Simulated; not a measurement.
# CrF3, r2SCAN +U: a self-consistent calculation at fixed positions

Program: an electronic-structure code (development build), plane waves with its own PAW datasets. The cell is a known structure type with other elements put in, at an estimated volume. It was generated, and needn't be a real material.

## Input

Lengths are in Å, energies in eV and positions fractional. Keys for the starting density, mixing and convergence are left out.

```yaml
crystal:
  lattice:
    - [3.83761766, 0.0, 0.0]
    - [0.0, 3.83761766, 0.0]
    - [0.0, 0.0, 3.83761766]
  atoms:
    - { symbol: Cr, position: [0.0, 0.0, 0.0], spin: 3.0 }
    - { symbol: F, position: [0.5, 0.0, 0.0] }
    - { symbol: F, position: [0.0, 0.5, 0.0] }
    - { symbol: F, position: [0.0, 0.0, 0.5] }
kpoints:
  mp_grid: { grid: [5, 5, 5], shift: [0.0, 0.0, 0.0] }
magnetization:
  spin_polarized: true
scf:
  occupations: { method: gaussian, width: 0.0619 }
hamiltonian:
  pseudopotentials: { kind: paw }
  xc: r2scan
  hubbard:
    projectors: all-electron-ortho-atomic
    sites: [{ species: Cr, l: d, u_eff: 4.13 }]
basis:
  ecutwfc: 500
```

## Result

- Free energy: -5813.5382 eV per cell, -1453.3846 eV per atom (its zero depends on the PAW datasets)
- Energy extrapolated to zero smearing: -5813.5382 eV per cell
- Valence electrons: 35
- k-points at the start of the run: 10
- Spin: collinear
- Total spin moment of the cell: about 3.0 μB

Electrons near each atom are the smooth valence density's integral over a sphere (radii in Å: Cr 1.40, F 0.96). The spheres may overlap, only waves up to 11 Å⁻¹ are summed, and the values aren't ionic charges. The spin moments are the program's own, from other spheres that don't overlap.

| Atom | Electrons | Spin moment, μB |
|---|---|---|
| Cr 1 | 13.96 | 2.44 |
| F 2 | 6.80 | 0.02 |
| F 3 | 6.80 | 0.02 |
| F 4 | 6.80 | 0.02 |

Eigenvalues of the Hubbard occupation matrices (spin up; spin down):

- Cr 1 3d: 0.20 0.20 0.97 0.97 0.97; 0.07 0.07 0.07 0.17 0.17

Long-wave Fourier components of the smooth valence density, as the integral over the cell of the density times exp(-iG·r), in electrons:

| h k l | d, Å | Re | Im |
|---|---|---|---|
| 0 0 1 | 3.838 | 16.4 | 0.00 |
| 0 1 0 | 3.838 | 16.4 | 0.00 |
| 1 0 0 | 3.838 | 16.4 | 0.00 |
| 0 1 1 | 2.714 | 3.31 | 0.00 |
| 0 1 -1 | 2.714 | 3.31 | 0.00 |
| 1 0 1 | 2.714 | 3.31 | 0.00 |
| 1 0 -1 | 2.714 | 3.31 | 0.00 |
| 1 1 0 | 2.714 | 3.31 | 0.00 |
| 1 -1 0 | 2.714 | 3.31 | 0.00 |
| 1 1 1 | 2.216 | -6.03 | 0.00 |
| 1 1 -1 | 2.216 | -6.03 | 0.00 |
| 1 -1 1 | 2.216 | -6.03 | 0.00 |
| 1 -1 -1 | 2.216 | -6.03 | 0.00 |
| 0 0 2 | 1.919 | 17.8 | 0.00 |

This state isn't known to be the ground state.
